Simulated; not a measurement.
# Ga3Ho3K3, PBE: a self-consistent calculation at fixed positions

Program: an electronic-structure code (development build), plane waves with its own PAW datasets. The cell is a known structure type with other elements put in, at an estimated volume. It was generated, and needn't be a real material.

## Input

Lengths are in Å, energies in eV and positions fractional. Keys for the starting density, mixing and convergence are left out.

```yaml
crystal:
  lattice:
    - [3.91072147, 6.77356868, 0.0]
    - [-3.91072147, 6.77356868, 0.0]
    - [0.0, 0.0, 4.76499234]
  atoms:
    - { symbol: Ga, position: [0.2513, 0.7487, 0.0] }
    - { symbol: Ga, position: [0.7487, 0.0, 0.0] }
    - { symbol: Ga, position: [0.0, 0.2513, 0.0] }
    - { symbol: Ho, position: [0.5764, 0.4236, 0.5], spin: 4.0 }
    - { symbol: Ho, position: [0.4236, 0.0, 0.5], spin: 4.0 }
    - { symbol: Ho, position: [0.0, 0.5764, 0.5], spin: 4.0 }
    - { symbol: K, position: [0.0, 0.0, 0.5] }
    - { symbol: K, position: [0.3333, 0.3334, 0.0] }
    - { symbol: K, position: [0.6667, 0.6666, 0.0] }
kpoints:
  mp_grid: { grid: [3, 3, 4], shift: [0.0, 0.0, 0.0] }
magnetization:
  spin_polarized: true
scf:
  occupations: { method: methfessel_paxton, width: 0.2177 }
hamiltonian:
  pseudopotentials: { kind: paw }
  xc: pbe
basis:
  ecutwfc: 420
```

## Result

- Free energy: -49916.6176 eV per cell, -5546.2908 eV per atom (its zero depends on the PAW datasets)
- Energy extrapolated to zero smearing: -49916.6112 eV per cell
- Valence electrons: 129
- k-points at the start of the run: 19 (the crystal's symmetry wasn't imposed)
- Spin: collinear
- Total spin moment of the cell: about 11.5 μB

Electrons near each atom are the smooth valence density's integral over a sphere (radii in Å: Ga 1.40, Ho 1.40, K 1.40). The spheres may overlap, only waves up to 11 Å⁻¹ are summed, and the values aren't ionic charges. The spin moments are the program's own, from other spheres that don't overlap.

| Atom | Electrons | Spin moment, μB |
|---|---|---|
| Ga 1 | 11.78 | 0.01 |
| Ga 2 | 11.78 | 0.01 |
| Ga 3 | 11.78 | 0.01 |
| Ho 4 | 18.83 | 3.50 |
| Ho 5 | 18.83 | 3.50 |
| Ho 6 | 18.83 | 3.51 |
| K 7 | 7.98 | 0.01 |
| K 8 | 8.02 | 0.04 |
| K 9 | 8.02 | 0.04 |

Long-wave Fourier components of the smooth valence density, as its integral over the cell times exp(-iG·r), in electrons:

| h k l | d, Å | Re | Im |
|---|---|---|---|
| 1 1 0 | 6.774 | -2.75 | 0.00 |
| 0 1 0 | 6.774 | -2.76 | 0.00 |
| 1 0 0 | 6.774 | -2.75 | 0.00 |
| 0 0 1 | 4.765 | -11.2 | 0.00 |
| 1 2 0 | 3.911 | -11.1 | -6.37 |
| 2 1 0 | 3.911 | -11.0 | 6.37 |
| 1 -1 0 | 3.911 | -11.0 | -6.38 |
| 1 1 1 | 3.897 | 10.1 | 0.00 |
| 1 1 -1 | 3.897 | 10.1 | 0.00 |
| 0 1 1 | 3.897 | 10.1 | 0.00 |
| 0 1 -1 | 3.897 | 10.1 | 0.00 |
| 1 0 1 | 3.897 | 10.1 | 0.00 |
| 1 0 -1 | 3.897 | 10.1 | 0.00 |
| 2 2 0 | 3.387 | 21.6 | 0.00 |

This state isn't known to be the ground state. An open f shell has many self-consistent states, and a run often ends in a higher one.
